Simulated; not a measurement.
# W2Rh6, PBE: a self-consistent calculation at fixed positions

Program: an electronic-structure code (development build), plane waves with its own PAW datasets. The cell is strained, with displaced atoms. It was generated, and needn't be a real material.

## Input

Lengths are in Å, energies in eV and positions fractional. Keys for the starting density, mixing and convergence are left out.

```yaml
crystal:
  lattice:
    - [5.595335, -0.085149, -0.02231]
    - [-2.871408, 4.84892, -0.024737]
    - [-0.017797, -0.033061, 4.341317]
  atoms:
    - { symbol: W, position: [0.308677, 0.637016, 0.227642] }
    - { symbol: W, position: [0.669728, 0.323, 0.74847] }
    - { symbol: Rh, position: [0.80706, 0.652844, 0.225971] }
    - { symbol: Rh, position: [0.173405, 0.832438, 0.730237] }
    - { symbol: Rh, position: [0.322128, 0.144161, 0.230785] }
    - { symbol: Rh, position: [0.165423, 0.329978, 0.739192] }
    - { symbol: Rh, position: [0.807072, 0.142073, 0.248366] }
    - { symbol: Rh, position: [0.672039, 0.816859, 0.733475] }
kpoints:
  mp_grid: { grid: [4, 4, 4], shift: [0.0, 0.0, 0.0] }
magnetization:
  spin_polarized: false
scf:
  occupations: { method: fermi_dirac, width: 0.0214 }
  lower_state_search: "off"
hamiltonian:
  pseudopotentials: { kind: paw }
  xc: pbe
basis:
  ecutwfc: 420
```

## Result

- Free energy: -59188.8533 eV per cell, -7398.6067 eV per atom (its zero depends on the PAW datasets)
- Energy extrapolated to zero smearing: -59188.8480 eV per cell
- Valence electrons: 130
- k-points at the start of the run: 36
- Spin: not polarised

Electrons near each atom are the smooth valence density's integral over a sphere (radii in Å: W 1.40, Rh 1.40). The spheres may overlap, only waves up to 11 Å⁻¹ are summed, and the values aren't ionic charges.

| Atom | Electrons |
|---|---|
| W 1 | 12.40 |
| W 2 | 12.41 |
| Rh 3 | 16.49 |
| Rh 4 | 16.47 |
| Rh 5 | 16.47 |
| Rh 6 | 16.49 |
| Rh 7 | 16.49 |
| Rh 8 | 16.48 |

Long-wave Fourier components of the smooth valence density, as the integral over the cell of the density times exp(-iG·r), in electrons:

| h k l | d, Å | Re | Im |
|---|---|---|---|
| 1 -1 0 | 4.900 | 4.05 | -0.13 |
| 0 1 0 | 4.804 | 3.70 | 0.76 |
| 1 0 0 | 4.771 | 1.73 | 0.90 |
| 0 0 1 | 4.341 | 1.12 | 0.14 |
| 1 -1 1 | 3.250 | -4.79 | -1.62 |
| 1 -1 -1 | 3.248 | 6.15 | -2.23 |
| 0 1 -1 | 3.246 | 4.17 | 0.84 |
| 1 0 -1 | 3.235 | -7.43 | -1.41 |
| 0 1 1 | 3.197 | -7.27 | -1.81 |
| 1 0 1 | 3.187 | 5.82 | 1.91 |
| 1 -2 0 | 2.817 | -7.36 | -4.60 |
| 2 -1 0 | 2.797 | -6.74 | 3.38 |
| 1 1 0 | 2.743 | -7.00 | -0.29 |
| 2 -2 0 | 2.450 | -27.6 | 1.99 |

This state isn't known to be the ground state.
